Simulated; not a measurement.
# F12K2Rb4Bi2, r2SCAN: a self-consistent calculation at fixed positions

Program: an electronic-structure code (development build), plane waves with its own PAW datasets. The cell is a slab in vacuum. It was generated, and needn't be a real material.

## Input

Lengths are in Å, energies in eV and positions fractional. Keys for the starting density, mixing and convergence are left out.

```yaml
crystal:
  lattice:
    - [7.019801, 0.0, 0.0]
    - [3.393694, -5.642678, 0.0]
    - [0.0, 0.0, 26.58249911]
  atoms:
    - { symbol: F, position: [0.534886, 0.543441, 0.48908273] }
    - { symbol: F, position: [0.842256, 0.941336, 0.67369031] }
    - { symbol: F, position: [0.307969, 0.902343, 0.35837799] }
    - { symbol: F, position: [0.67081, 0.249477, 0.56410449] }
    - { symbol: F, position: [0.866489, 0.908037, 0.37616869] }
    - { symbol: F, position: [0.176654, 0.277228, 0.56946893] }
    - { symbol: F, position: [0.034299, 0.570398, 0.46552451] }
    - { symbol: F, position: [0.36978, 0.939787, 0.67793452] }
    - { symbol: F, position: [0.88083, 0.354368, 0.37267724] }
    - { symbol: F, position: [0.249066, 0.655946, 0.56470097] }
    - { symbol: F, position: [0.551617, 0.032428, 0.48501337] }
    - { symbol: F, position: [0.851688, 0.452017, 0.67387676] }
    - { symbol: K, position: [0.702258, 0.756109, 0.41865951] }
    - { symbol: K, position: [0.042904, 0.062589, 0.63821257] }
    - { symbol: Rb, position: [0.366308, 0.401451, 0.37165912] }
    - { symbol: Rb, position: [0.698935, 0.736048, 0.57425237] }
    - { symbol: Rb, position: [0.037611, 0.094995, 0.47260335] }
    - { symbol: Rb, position: [0.347017, 0.429693, 0.68024075] }
    - { symbol: Bi, position: [0.043231, 0.041066, 0.31975925] }
    - { symbol: Bi, position: [0.373056, 0.370028, 0.52884955] }
kpoints:
  mp_grid: { grid: [3, 3, 1], shift: [0.0, 0.0, 0.0] }
magnetization:
  spin_polarized: false
scf:
  occupations: { method: fermi_dirac, width: 0.0145 }
  lower_state_search: "off"
hamiltonian:
  pseudopotentials: { kind: paw }
  xc: r2scan
efield:
  axis: 3
  dipole_correction: true
basis:
  ecutwfc: 500
```

## Result

- Free energy: -50745.0967 eV per cell, -2537.2548 eV per atom (its zero depends on the PAW datasets)
- Energy extrapolated to zero smearing: -50745.0816 eV per cell
- Valence electrons: 168
- k-points at the start of the run: 5
- Spin: not polarised

Electrons near each atom are the smooth valence density's integral over a sphere (radii in Å: F 0.96, K 1.40, Rb 1.40, Bi 1.40). The spheres may overlap, only waves up to 11 Å⁻¹ are summed, and the values aren't ionic charges.

| Atom | Electrons |
|---|---|
| F 1 | 6.70 |
| F 2 | 6.60 |
| F 3 | 6.79 |
| F 4 | 6.74 |
| F 5 | 6.69 |
| F 6 | 6.73 |
| F 7 | 6.69 |
| F 8 | 6.59 |
| F 9 | 6.67 |
| F 10 | 6.82 |
| F 11 | 6.73 |
| F 12 | 6.57 |
| K 13 | 8.00 |
| K 14 | 8.02 |
| Rb 15 | 7.42 |
| Rb 16 | 7.43 |
| Rb 17 | 7.43 |
| Rb 18 | 7.42 |
| Bi 19 | 12.88 |
| Bi 20 | 13.12 |

Long-wave Fourier components of the smooth valence density, as its integral over the cell times exp(-iG·r), in electrons:

| h k l | d, Å | Re | Im |
|---|---|---|---|
| 0 0 1 | 26.582 | -125 | 5.15 |
| 0 0 2 | 13.291 | 34.8 | -3.69 |
| 0 0 3 | 8.861 | 24.6 | -1.13 |
| 0 0 4 | 6.646 | -19.1 | -1.06 |
| 1 0 0 | 6.016 | 8.12 | -7.61 |
| 1 1 0 | 5.905 | 8.26 | 2.00 |
| 1 0 1 | 5.867 | 1.77 | -5.92 |
| 1 0 -1 | 5.867 | -0.34 | 15.3 |
| 1 1 1 | 5.765 | -7.95 | -14.0 |
| 1 1 -1 | 5.765 | 4.91 | 0.02 |
| 0 1 0 | 5.643 | 5.96 | -10.2 |
| 0 1 1 | 5.520 | 6.49 | -2.04 |
| 0 1 -1 | 5.520 | -0.51 | 17.8 |
| 1 0 2 | 5.480 | -23.4 | 10.4 |

This state isn't known to be the ground state.
